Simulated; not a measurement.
# LaLiO2, PBE0: a self-consistent calculation at fixed positions

Program: an electronic-structure code (development build), plane waves with its own PAW datasets. The cell is a known structure type with other elements put in, then strained and with its atoms displaced. It was generated, and needn't be a real material.

## Input

Lengths are in Å, energies in eV and positions fractional. Keys for the starting density, mixing and convergence are left out.

```yaml
crystal:
  lattice:
    - [3.385619, 0.016997, -0.018908]
    - [-1.678089, 3.0395, -0.012132]
    - [-1.717746, 0.968159, 5.55054]
  atoms:
    - { symbol: La, position: [0.067226, 0.075086, 0.057916] }
    - { symbol: Li, position: [0.526766, 0.462142, 0.462171] }
    - { symbol: O, position: [0.241636, 0.809135, 0.773059] }
    - { symbol: O, position: [0.847093, 0.324002, 0.265417] }
kpoints:
  mp_grid: { grid: [4, 4, 2], shift: [0, 0, 0] }
magnetization:
  spin_polarized: false
scf:
  occupations: { method: gaussian, width: 0.2097 }
hamiltonian:
  pseudopotentials: { kind: paw }
  xc: pbe0
basis:
  ecutwfc: 420
```

## Result

The hybrid ran on the mesh above. Its free energy and density were then corrected to a 6×6×3 mesh, by adding the change that a PBE run showed between the two meshes.

- Free energy: -7597.0836 eV per cell, -1899.2709 eV per atom (its zero depends on the PAW datasets)
- Valence electrons: 26
- k-points at the start of the run: 20
- Spin: not polarised

Electrons near each atom are the smooth valence density's integral over a sphere (radii in Å: La 1.40, Li 1.40, O 0.95). The spheres may overlap, only waves up to 11 Å⁻¹ are summed, and the values aren't ionic charges.

| Atom | Electrons |
|---|---|
| La 1 | 8.44 |
| Li 2 | 2.78 |
| O 3 | 5.60 |
| O 4 | 5.80 |

Long-wave Fourier components of the smooth valence density, as its integral over the cell times exp(-iG·r), in electrons:

| h k l | d, Å | Re | Im |
|---|---|---|---|
| 0 0 1 | 5.548 | 5.21 | -3.22 |
| 0 1 0 | 3.005 | 1.44 | -2.13 |
| 1 0 0 | 2.917 | 4.61 | -2.11 |
| 1 -1 -1 | 2.904 | -0.57 | 1.90 |
| 0 1 1 | 2.849 | -3.57 | 2.65 |
| 1 0 -1 | 2.813 | -2.89 | 0.39 |
| 1 -1 0 | 2.776 | -3.12 | -1.70 |
| 0 0 2 | 2.774 | -4.23 | 0.47 |
| 0 1 -1 | 2.475 | 12.0 | -2.55 |
| 1 -1 -2 | 2.408 | 9.54 | 3.25 |
| 1 0 1 | 2.400 | 10.1 | -4.63 |
| 1 0 -2 | 2.235 | -1.89 | 1.64 |
| 0 1 2 | 2.232 | -0.46 | -2.93 |
| 1 -1 1 | 2.204 | 2.05 | -0.30 |

This state isn't known to be the ground state.
